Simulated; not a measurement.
# Rb2Se4Nb2, a composed functional: a self-consistent calculation at fixed positions

Program: an electronic-structure code (development build), plane waves with its own PAW datasets. The cell is a known structure type with other elements put in, then strained and with its atoms displaced. It was generated, and needn't be a real material.

## Input

Lengths are in Å, energies in eV and positions fractional. Keys for the starting density, mixing and convergence are left out.

```yaml
crystal:
  lattice:
    - [3.580532, 0.05508, -0.094684]
    - [-1.742565, 3.010126, -0.002968]
    - [-0.463623, -0.284456, 16.940341]
  atoms:
    - { symbol: Rb, position: [0.008733, 0.998515, 0.000509] }
    - { symbol: Rb, position: [0.990568, 0.994151, 0.498076] }
    - { symbol: Se, position: [0.334555, 0.663405, 0.152703] }
    - { symbol: Se, position: [0.692232, 0.344199, 0.652284] }
    - { symbol: Se, position: [0.35302, 0.655198, 0.348309] }
    - { symbol: Se, position: [0.672215, 0.326032, 0.848478] }
    - { symbol: Nb, position: [0.992785, 0.003105, 0.247286] }
    - { symbol: Nb, position: [0.005141, 0.991347, 0.750519] }
kpoints:
  mp_grid: { grid: [6, 6, 1], shift: [0.0, 0.0, 0.0] }
magnetization:
  spin_polarized: false
scf:
  occupations: { method: cold, width: 0.0258 }
  lower_state_search: "off"
hamiltonian:
  pseudopotentials: { kind: paw }
  xc:
    exchange: { pbe: { weight: 1.0, kappa: 1.021, mu: 0.1627 } }
    correlation: pbe
basis:
  ecutwfc: 420
```

## Result

- Free energy: -37274.2902 eV per cell, -4659.2863 eV per atom (its zero depends on the PAW datasets)
- Energy extrapolated to zero smearing: -37274.2902 eV per cell
- Valence electrons: 108
- k-points at the start of the run: 20
- Spin: not polarised

Electrons near each atom are the smooth valence density's integral over a sphere (radii in Å: Rb 1.40, Se 1.40, Nb 1.40). The spheres may overlap, only waves up to 11 Å⁻¹ are summed, and the values aren't ionic charges.

| Atom | Electrons |
|---|---|
| Rb 1 | 7.54 |
| Rb 2 | 7.54 |
| Se 3 | 15.25 |
| Se 4 | 15.20 |
| Se 5 | 15.18 |
| Se 6 | 15.20 |
| Nb 7 | 11.34 |
| Nb 8 | 11.35 |

Long-wave Fourier components of the smooth valence density, as its integral over the cell times exp(-iG·r), in electrons:

| h k l | d, Å | Re | Im |
|---|---|---|---|
| 0 0 1 | 16.916 | 0.24 | -0.16 |
| 0 0 2 | 8.458 | -28.1 | -0.07 |
| 0 0 3 | 5.638 | -0.65 | -0.17 |
| 0 0 4 | 4.229 | -11.0 | 1.15 |
| 0 0 5 | 3.383 | 0.88 | -0.34 |
| 1 0 0 | 3.122 | 1.24 | 1.87 |
| 1 0 -1 | 3.105 | 31.2 | -3.71 |
| 1 -1 0 | 3.042 | 0.78 | 1.74 |
| 1 0 1 | 3.036 | -30.6 | 1.38 |
| 0 1 0 | 3.035 | -0.91 | 0.06 |
| 1 -1 -1 | 3.009 | -32.7 | 2.27 |
| 0 1 -1 | 3.005 | -28.7 | -0.86 |
| 1 0 -2 | 2.990 | 2.00 | 1.74 |
| 1 -1 1 | 2.978 | 30.9 | -4.04 |

This state isn't known to be the ground state.
